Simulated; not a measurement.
# SnS4Cu2Hg, PBE0: a self-consistent calculation at fixed positions

Program: an electronic-structure code (development build), plane waves with its own PAW datasets. The cell is a known structure type with other elements put in, at an estimated volume. It was generated, and needn't be a real material.

## Input

Lengths are in Å, energies in eV and positions fractional. Keys for the starting density, mixing and convergence are left out.

```yaml
crystal:
  lattice:
    - [0.0, 5.589288, 0.0]
    - [5.589288, 0.0, 0.0]
    - [2.794644, 2.794644, -5.474362]
  atoms:
    - { symbol: Sn, position: [0.5, 0.5, 0.0] }
    - { symbol: S, position: [0.3973, 0.3973, 0.7236] }
    - { symbol: S, position: [0.6027, 0.1209, 0.2764] }
    - { symbol: S, position: [0.8791, 0.8791, 0.7236] }
    - { symbol: S, position: [0.1209, 0.6027, 0.2764] }
    - { symbol: Cu, position: [0.75, 0.25, 0.5] }
    - { symbol: Cu, position: [0.25, 0.75, 0.5] }
    - { symbol: Hg, position: [0.0, 0.0, 0.0] }
kpoints:
  mp_grid: { grid: [2, 2, 2], shift: [0, 0, 0] }
magnetization:
  spin_polarized: false
scf:
  occupations: { method: fermi_dirac }
hamiltonian:
  pseudopotentials: { kind: paw }
  xc: pbe0
basis:
  ecutwfc: 420
```

## Result

The hybrid ran on the mesh above. Its free energy and density were then corrected to a 4×4×4 mesh, by adding the change that a PBE run showed between the two meshes.

- Free energy: -36704.0334 eV per cell, -4588.0042 eV per atom (its zero depends on the PAW datasets)
- Valence electrons: 96
- k-points at the start of the run: 4
- Spin: not polarised

Electrons near each atom are the smooth valence density's integral over a sphere (radii in Å: Sn 1.40, S 1.32, Cu 1.40, Hg 1.40). The spheres may overlap, only waves up to 11 Å⁻¹ are summed, and the values aren't ionic charges.

| Atom | Electrons |
|---|---|
| Sn 1 | 12.27 |
| S 2 | 5.43 |
| S 3 | 5.43 |
| S 4 | 5.43 |
| S 5 | 5.43 |
| Cu 6 | 18.72 |
| Cu 7 | 18.72 |
| Hg 8 | 18.55 |

Long-wave Fourier components of the smooth valence density, as its integral over the cell times exp(-iG·r), in electrons:

| h k l | d, Å | Re | Im |
|---|---|---|---|
| 0 0 1 | 5.474 | -9.43 | 0.00 |
| 0 1 0 | 4.978 | 4.90 | 0.00 |
| 0 1 1 | 4.978 | 4.90 | 0.00 |
| 1 0 0 | 4.978 | 4.90 | 0.00 |
| 1 0 1 | 4.978 | 4.90 | 0.00 |
| 1 1 1 | 3.952 | -7.64 | 0.00 |
| 1 -1 0 | 3.952 | -7.64 | 0.00 |
| 1 1 0 | 3.204 | 51.7 | 11.5 |
| 1 1 2 | 3.204 | 51.7 | -11.5 |
| 1 -1 1 | 3.204 | 51.7 | 11.5 |
| 1 -1 -1 | 3.204 | 51.7 | -11.5 |
| 0 1 2 | 3.056 | 5.09 | 0.00 |
| 0 1 -1 | 3.056 | 5.09 | 0.00 |
| 1 0 2 | 3.056 | 5.09 | 0.00 |

This state isn't known to be the ground state.
